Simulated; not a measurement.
# HgLu, r2SCAN: a self-consistent calculation at fixed positions

Program: an electronic-structure code (development build), plane waves with its own PAW datasets. The cell is a known structure type with other elements put in, at an estimated volume. It was generated, and needn't be a real material.

## Input

Lengths are in Å, energies in eV and positions fractional. Keys for the starting density, mixing and convergence are left out.

```yaml
crystal:
  lattice:
    - [0.0, 3.047527, 3.047527]
    - [3.047527, 0.0, 3.047527]
    - [3.047527, 3.047527, 0.0]
  atoms:
    - { symbol: Hg, position: [0.0, 0.0, 0.0] }
    - { symbol: Lu, position: [0.5, 0.5, 0.5] }
kpoints:
  mp_grid: { grid: [5, 5, 5], shift: [0.0, 0.0, 0.0] }
magnetization:
  spin_polarized: false
scf:
  occupations: { method: fermi_dirac }
  lower_state_search: "off"
hamiltonian:
  pseudopotentials: { kind: paw }
  xc: r2scan
basis:
  ecutwfc: 500
```

## Result

- Free energy: -28572.0054 eV per cell, -14286.0027 eV per atom (its zero depends on the PAW datasets)
- Energy extrapolated to zero smearing: -28571.9678 eV per cell
- Valence electrons: 45
- k-points at the start of the run: 10
- Spin: not polarised

Electrons near each atom are the smooth valence density's integral over a sphere (radii in Å: Hg 1.40, Lu 1.40). The spheres may overlap, only waves up to 11 Å⁻¹ are summed, and the values aren't ionic charges.

| Atom | Electrons |
|---|---|
| Hg 1 | 18.73 |
| Lu 2 | 22.66 |

Long-wave Fourier components of the smooth valence density, as its integral over the cell times exp(-iG·r), in electrons:

| h k l | d, Å | Re | Im |
|---|---|---|---|
| 0 0 1 | 3.519 | -4.50 | 0.00 |
| 0 1 0 | 3.519 | -4.50 | 0.00 |
| 1 0 0 | 3.519 | -4.50 | 0.00 |
| 1 1 1 | 3.519 | -4.50 | 0.00 |
| 0 1 1 | 3.047 | 29.8 | 0.00 |
| 1 0 1 | 3.047 | 29.8 | 0.00 |
| 1 1 0 | 3.047 | 29.8 | 0.00 |
| 1 2 1 | 2.155 | 22.2 | 0.00 |
| 2 1 1 | 2.155 | 22.2 | 0.00 |
| 0 1 -1 | 2.155 | 22.2 | 0.00 |
| 1 0 -1 | 2.155 | 22.2 | 0.00 |
| 1 1 2 | 2.155 | 22.2 | 0.00 |
| 1 -1 0 | 2.155 | 22.2 | 0.00 |
| 0 1 2 | 1.838 | -4.85 | 0.00 |

This state isn't known to be the ground state.
